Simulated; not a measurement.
# Hg3Ce, PBE +U: a self-consistent calculation at fixed positions

Program: an electronic-structure code (development build), plane waves with its own PAW datasets. The cell is a known structure type with other elements put in, then strained and with its atoms displaced. It was generated, and needn't be a real material.

## Input

Lengths are in Å, energies in eV and positions fractional. Keys for the starting density, mixing and convergence are left out.

```yaml
crystal:
  lattice:
    - [4.591479, 0.00531, -0.023618]
    - [0.00531, 4.573219, 0.00972]
    - [-0.023618, 0.00972, 4.787146]
  atoms:
    - { symbol: Hg, position: [0.023249, 0.492344, 0.489778] }
    - { symbol: Hg, position: [0.504501, 0.01123, 0.493976] }
    - { symbol: Hg, position: [0.507918, 0.464711, 0.998651] }
    - { symbol: Ce, position: [0.99218, 0.008759, 0.015392], spin: 1.7 }
kpoints:
  mp_grid: { grid: [4, 4, 4], shift: [0.0, 0.5, 0.0] }
magnetization:
  spin_polarized: true
scf:
  occupations: { method: gaussian, width: 0.0481 }
hamiltonian:
  pseudopotentials: { kind: paw }
  xc: pbe
  hubbard:
    projectors: all-electron-ortho-atomic
    sites: [{ species: Ce, l: f, u_eff: 4.26 }]
basis:
  ecutwfc: 420
```

## Result

- Free energy: -48016.4007 eV per cell, -12004.1002 eV per atom (its zero depends on the PAW datasets)
- Valence electrons: 72
- Spin: collinear
- Total spin moment of the cell: about 1.6 μB

Electrons near each atom are the smooth valence density's integral over a sphere (radii in Å: Hg 1.40, Ce 1.40). The spheres may overlap, only waves up to 11 Å⁻¹ are summed, and the values aren't ionic charges. The spin moments are the program's own, from other spheres that don't overlap.

| Atom | Electrons | Spin moment, μB |
|---|---|---|
| Hg 1 | 18.60 | 0.04 |
| Hg 2 | 18.60 | 0.03 |
| Hg 3 | 18.63 | 0.05 |
| Ce 4 | 9.30 | 1.12 |

Eigenvalues of the Hubbard occupation matrices (spin up; spin down):

- Ce 4 4f: 0.01 0.01 0.01 0.01 0.01 0.01 0.99; 0.00 0.00 0.00 0.01 0.01 0.01 0.01

Long-wave Fourier components of the smooth valence density, as its integral over the cell times exp(-iG·r), in electrons:

| h k l | d, Å | Re | Im |
|---|---|---|---|
| 0 0 1 | 4.787 | -8.52 | -2.31 |
| 1 0 0 | 4.591 | -8.69 | -0.69 |
| 0 1 0 | 4.573 | -8.14 | -5.88 |
| 1 0 -1 | 3.330 | -8.01 | 3.51 |
| 0 1 1 | 3.314 | -8.00 | -1.96 |
| 0 1 -1 | 3.300 | -7.83 | -1.41 |
| 1 0 1 | 3.297 | -8.18 | 1.52 |
| 1 1 0 | 3.244 | -8.25 | 4.84 |
| 1 -1 0 | 3.236 | -8.43 | -1.02 |
| 1 -1 -1 | 2.694 | 36.7 | -5.26 |
| 1 1 -1 | 2.691 | 37.1 | -1.19 |
| 1 1 1 | 2.680 | 37.2 | 0.60 |
| 1 -1 1 | 2.669 | 36.7 | -3.45 |
| 0 0 2 | 2.393 | 32.5 | 1.65 |

This state isn't known to be the ground state. An open f shell has many self-consistent states, and a run often ends in a higher one.
